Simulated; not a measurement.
# CoS4Ni2Ge, PBEsol: a self-consistent calculation at fixed positions

Program: an electronic-structure code (development build), plane waves with its own PAW datasets. The cell is a known structure type with other elements put in, then strained and with its atoms displaced. It was generated, and needn't be a real material.

## Input

Lengths are in Å, energies in eV and positions fractional. Keys for the starting density, mixing and convergence are left out.

```yaml
crystal:
  lattice:
    - [-0.007635, 5.2178, 0.063485]
    - [5.140486, -0.007635, -0.046082]
    - [2.611982, 2.54232, -5.080994]
  atoms:
    - { symbol: Co, position: [0.995487, 0.000842, 0.016213] }
    - { symbol: S, position: [0.381601, 0.417815, 0.747195] }
    - { symbol: S, position: [0.622548, 0.087464, 0.234473] }
    - { symbol: S, position: [0.880006, 0.851286, 0.794431] }
    - { symbol: S, position: [0.127771, 0.648961, 0.226437] }
    - { symbol: Ni, position: [0.755041, 0.243672, 0.522535] }
    - { symbol: Ni, position: [0.187416, 0.741041, 0.497526] }
    - { symbol: Ge, position: [0.492114, 0.477647, 0.000457] }
kpoints:
  mp_grid: { grid: [4, 4, 4], shift: [0.0, 0.0, 0.0] }
magnetization:
  spin_polarized: false
scf:
  occupations: { method: fermi_dirac }
  lower_state_search: "off"
hamiltonian:
  pseudopotentials: { kind: paw }
  xc: pbesol
basis:
  ecutwfc: 420
```

## Result

- Free energy: -24497.2560 eV per cell, -3062.1570 eV per atom (its zero depends on the PAW datasets)
- Energy extrapolated to zero smearing: -24497.1261 eV per cell
- Valence electrons: 91
- k-points at the start of the run: 36
- Spin: not polarised

Electrons near each atom are the smooth valence density's integral over a sphere (radii in Å: Co 1.39, S 1.32, Ni 1.38, Ge 1.40). The spheres may overlap, only waves up to 11 Å⁻¹ are summed, and the values aren't ionic charges.

| Atom | Electrons |
|---|---|
| Co 1 | 17.35 |
| S 2 | 5.64 |
| S 3 | 5.54 |
| S 4 | 5.59 |
| S 5 | 5.76 |
| Ni 6 | 17.46 |
| Ni 7 | 17.95 |
| Ge 8 | 13.55 |

Long-wave Fourier components of the smooth valence density, as its integral over the cell times exp(-iG·r), in electrons:

| h k l | d, Å | Re | Im |
|---|---|---|---|
| 0 0 1 | 5.088 | -2.92 | 0.34 |
| 1 0 0 | 4.689 | 9.66 | 1.00 |
| 0 1 1 | 4.621 | 6.72 | -4.31 |
| 1 0 1 | 4.597 | -4.77 | -2.04 |
| 0 1 0 | 4.555 | 3.00 | 0.78 |
| 1 -1 0 | 3.666 | -4.42 | -3.89 |
| 1 1 1 | 3.656 | -3.75 | -1.09 |
| 1 -1 -1 | 3.018 | 48.5 | -4.08 |
| 1 1 0 | 2.975 | 47.9 | 18.0 |
| 1 1 2 | 2.963 | 46.2 | -7.39 |
| 1 -1 1 | 2.933 | 47.7 | 9.51 |
| 1 0 -1 | 2.876 | -0.05 | 0.72 |
| 0 1 2 | 2.855 | -2.07 | -3.71 |
| 1 0 2 | 2.812 | 11.6 | -1.00 |

This state isn't known to be the ground state.
